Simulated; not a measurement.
# Cu3Zn2Sn2S8, PBE: a self-consistent calculation at fixed positions

Program: an electronic-structure code (development build), plane waves with its own PAW datasets. The cell is a crystal's, with a point defect. It was generated, and needn't be a real material.

## Input

Lengths are in Å, energies in eV and positions fractional. Keys for the starting density, mixing and convergence are left out.

```yaml
crystal:
  lattice:
    - [-3.02479, 2.854721, 5.538173]
    - [5.339312, -0.152409, -0.279413]
    - [2.719973, 7.840455, -5.328364]
  atoms:
    - { symbol: Cu, position: [0.480175, 0.970934, 0.495414], spin: 1.0 }
    - { symbol: Cu, position: [0.099898, 0.245547, 0.617849], spin: 1.0 }
    - { symbol: Cu, position: [0.636481, 0.26525, 0.108293], spin: 1.0 }
    - { symbol: Zn, position: [0.365515, 0.755677, 0.853376] }
    - { symbol: Zn, position: [0.877726, 0.711914, 0.359168] }
    - { symbol: Sn, position: [0.201672, 0.462833, 0.263674] }
    - { symbol: Sn, position: [0.770336, 0.521484, 0.752776] }
    - { symbol: S, position: [0.317322, 0.891891, 0.071263] }
    - { symbol: S, position: [0.810715, 0.876981, 0.555688] }
    - { symbol: S, position: [0.427744, 0.115536, 0.691524] }
    - { symbol: S, position: [0.939894, 0.136871, 0.168568] }
    - { symbol: S, position: [0.055885, 0.379412, 0.796164] }
    - { symbol: S, position: [0.559987, 0.373411, 0.316528] }
    - { symbol: S, position: [0.159167, 0.602477, 0.426641] }
    - { symbol: S, position: [0.679782, 0.621786, 0.942538] }
kpoints:
  mp_grid: { grid: [3, 4, 2], shift: [0.0, 0.5, 0.0] }
magnetization:
  spin_polarized: true
scf:
  occupations: { method: fermi_dirac }
hamiltonian:
  pseudopotentials: { kind: paw }
  xc: pbe
total_charge: -1
basis:
  ecutwfc: 420
```

## Result

- Free energy: -45772.8114 eV per cell, -3051.5208 eV per atom (its zero depends on the PAW datasets)
- Energy extrapolated to zero smearing: -45772.8104 eV per cell
- Valence electrons: 158
- k-points at the start of the run: 12
- Spin: collinear, with every site's spin moment under 0.01 μB

Electrons near each atom are the smooth valence density's integral over a sphere (radii in Å: Cu 1.40, Zn 1.40, Sn 1.40, S 1.32). The spheres may overlap, only waves up to 11 Å⁻¹ are summed, and the values aren't ionic charges.

| Atom | Electrons |
|---|---|
| Cu 1 | 18.67 |
| Cu 2 | 19.01 |
| Cu 3 | 18.97 |
| Zn 4 | 11.70 |
| Zn 5 | 11.69 |
| Sn 6 | 12.95 |
| Sn 7 | 12.59 |
| S 8 | 5.44 |
| S 9 | 5.63 |
| S 10 | 5.63 |
| S 11 | 5.67 |
| S 12 | 5.56 |
| S 13 | 5.55 |
| S 14 | 5.92 |
| S 15 | 5.55 |

Long-wave Fourier components of the smooth valence density, as its integral over the cell times exp(-iG·r), in electrons:

| h k l | d, Å | Re | Im |
|---|---|---|---|
| 0 0 1 | 9.414 | -18.7 | 0.18 |
| 1 0 0 | 6.007 | -8.59 | 0.82 |
| 1 0 -1 | 5.322 | -16.7 | 7.55 |
| 1 -1 -1 | 4.960 | -0.21 | -17.7 |
| 1 -1 0 | 4.857 | -22.1 | -0.47 |
| 1 0 1 | 4.840 | -6.55 | 15.2 |
| 0 0 2 | 4.707 | -4.22 | -11.4 |
| 0 1 0 | 4.569 | -7.63 | -12.5 |
| 0 1 1 | 4.479 | -18.0 | -0.49 |
| 1 -1 -2 | 4.034 | -17.1 | 2.11 |
| 1 0 -2 | 3.908 | -24.2 | 4.58 |
| 1 -1 1 | 3.871 | -14.7 | -6.18 |
| 0 1 -1 | 3.820 | -11.1 | -6.25 |
| 0 1 2 | 3.668 | -14.7 | -8.45 |

This state isn't known to be the ground state.
